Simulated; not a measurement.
# BiRbS2, Hartree-Fock: a self-consistent calculation at fixed positions

Program: an electronic-structure code (development build), plane waves with its own PAW datasets. The cell is a known structure type with other elements put in, at an estimated volume. It was generated, and needn't be a real material.

## Input

Lengths are in Å, energies in eV and positions fractional. Keys for the starting density, mixing and convergence are left out.

```yaml
crystal:
  lattice:
    - [2.080952, 3.604309, 0.0]
    - [-2.080952, 3.604309, 0.0]
    - [0.0, -2.402873, 7.422509]
  atoms:
    - { symbol: Bi, position: [0.0, 0.0, 0.0] }
    - { symbol: Rb, position: [0.5, 0.5, 0.5] }
    - { symbol: S, position: [0.73773, 0.73773, 0.21319] }
    - { symbol: S, position: [0.26227, 0.26227, 0.78681] }
kpoints:
  mp_grid: { grid: [3, 3, 2], shift: [0, 0, 0] }
magnetization:
  spin_polarized: false
scf:
  occupations: { method: fermi_dirac, width: 0.0834 }
hamiltonian:
  pseudopotentials: { kind: paw }
  xc: hf
basis:
  ecutwfc: 420
```

## Result

The hybrid ran on the mesh above. Its free energy and density were then corrected to a 5×5×3 mesh, by adding the change that a PBE run showed between the two meshes.

- Free energy: -17265.9328 eV per cell, -4316.4832 eV per atom (its zero depends on the PAW datasets)
- Valence electrons: 36
- k-points at the start of the run: 8
- Spin: not polarised

Electrons near each atom are the smooth valence density's integral over a sphere (radii in Å: Bi 1.40, Rb 1.40, S 1.32). The spheres may overlap, only waves up to 11 Å⁻¹ are summed, and the values aren't ionic charges.

| Atom | Electrons |
|---|---|
| Bi 1 | 12.38 |
| Rb 2 | 7.50 |
| S 3 | 5.37 |
| S 4 | 5.37 |

Long-wave Fourier components of the smooth valence density, as its integral over the cell times exp(-iG·r), in electrons:

| h k l | d, Å | Re | Im |
|---|---|---|---|
| 0 0 1 | 7.423 | 7.85 | 0.00 |
| 0 0 2 | 3.711 | 8.06 | 0.00 |
| 1 1 -1 | 3.558 | 3.46 | 0.00 |
| 0 1 0 | 3.558 | 3.46 | 0.00 |
| 1 0 0 | 3.558 | 3.46 | 0.00 |
| 0 1 -1 | 3.429 | 7.11 | 0.00 |
| 1 0 -1 | 3.429 | 7.11 | 0.00 |
| 1 1 0 | 3.429 | 7.11 | 0.00 |
| 1 1 -2 | 3.026 | 17.3 | 0.00 |
| 0 1 1 | 3.026 | 17.3 | 0.00 |
| 1 0 1 | 3.026 | 17.3 | 0.00 |
| 0 1 -2 | 2.802 | 1.69 | 0.00 |
| 1 0 -2 | 2.802 | 1.69 | 0.00 |
| 1 1 1 | 2.802 | 1.69 | 0.00 |

This state isn't known to be the ground state.
